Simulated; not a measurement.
# Si7AsTm4, r2SCAN: a self-consistent calculation at fixed positions

Program: an electronic-structure code (development build), plane waves with its own PAW datasets. The cell is a crystal's, with a point defect. It was generated, and needn't be a real material.

## Input

Lengths are in Å, energies in eV and positions fractional. Keys for the starting density, mixing and convergence are left out.

```yaml
crystal:
  lattice:
    - [3.891449, 6.589783, -0.029431]
    - [-4.035126, 6.672735, 0.052474]
    - [-0.044075, 0.007159, 4.200249]
  atoms:
    - { symbol: Si, position: [0.145316, 0.173449, 0.51174] }
    - { symbol: Si, position: [0.142864, 0.68536, 0.501355] }
    - { symbol: Si, position: [0.701408, 0.157294, 0.44538] }
    - { symbol: As, position: [0.700034, 0.650233, 0.49049] }
    - { symbol: Si, position: [0.315792, 0.338442, 0.491517] }
    - { symbol: Si, position: [0.310752, 0.825001, 0.472524] }
    - { symbol: Si, position: [0.798822, 0.386674, 0.541002] }
    - { symbol: Si, position: [0.802324, 0.842263, 0.500627] }
    - { symbol: Tm, position: [0.990584, 0.026023, 0.958673] }
    - { symbol: Tm, position: [0.041958, 0.484988, 0.954408] }
    - { symbol: Tm, position: [0.52664, 0.972389, 0.042801] }
    - { symbol: Tm, position: [0.507246, 0.514936, 0.054443] }
kpoints:
  mp_grid: { grid: [3, 3, 4], shift: [0.5, 0.5, 0.5] }
magnetization:
  spin_polarized: false
scf:
  occupations: { method: fermi_dirac, width: 0.0763 }
  lower_state_search: standard
hamiltonian:
  pseudopotentials: { kind: paw }
  xc: r2scan
basis:
  ecutwfc: 500
```

## Result

- Free energy: -61026.0824 eV per cell, -5085.5069 eV per atom (its zero depends on the PAW datasets)
- Energy extrapolated to zero smearing: -61025.7618 eV per cell
- Valence electrons: 135
- k-points at the start of the run: 18
- Spin: not polarised

Electrons near each atom are the smooth valence density's integral over a sphere (radii in Å: Si 1.40, As 1.40, Tm 1.40). The spheres may overlap, only waves up to 11 Å⁻¹ are summed, and the values aren't ionic charges.

| Atom | Electrons |
|---|---|
| Si 1 | 3.71 |
| Si 2 | 3.90 |
| Si 3 | 3.67 |
| As 4 | 15.18 |
| Si 5 | 3.62 |
| Si 6 | 3.77 |
| Si 7 | 4.65 |
| Si 8 | 4.29 |
| Tm 9 | 21.01 |
| Tm 10 | 21.06 |
| Tm 11 | 21.00 |
| Tm 12 | 21.02 |

Long-wave Fourier components of the smooth valence density, as its integral over the cell times exp(-iG·r), in electrons:

| h k l | d, Å | Re | Im |
|---|---|---|---|
| 0 1 0 | 6.867 | -7.38 | 9.42 |
| 1 0 0 | 6.739 | -2.15 | 11.4 |
| 1 1 0 | 6.630 | -6.26 | -10.5 |
| 0 0 1 | 4.200 | 44.3 | -2.35 |
| 1 -1 0 | 3.962 | 11.2 | 13.7 |
| 1 2 0 | 3.896 | 9.95 | -4.02 |
| 2 1 0 | 3.826 | 11.1 | 3.44 |
| 0 1 1 | 3.614 | 9.46 | -7.72 |
| 1 0 -1 | 3.590 | -0.56 | -29.9 |
| 1 1 1 | 3.553 | 4.50 | 5.02 |
| 0 1 -1 | 3.552 | 3.00 | -8.59 |
| 1 1 -1 | 3.543 | 6.43 | 8.12 |
| 1 0 1 | 3.539 | 4.67 | 10.9 |
| 0 2 0 | 3.433 | 57.4 | -8.18 |

This state isn't known to be the ground state.
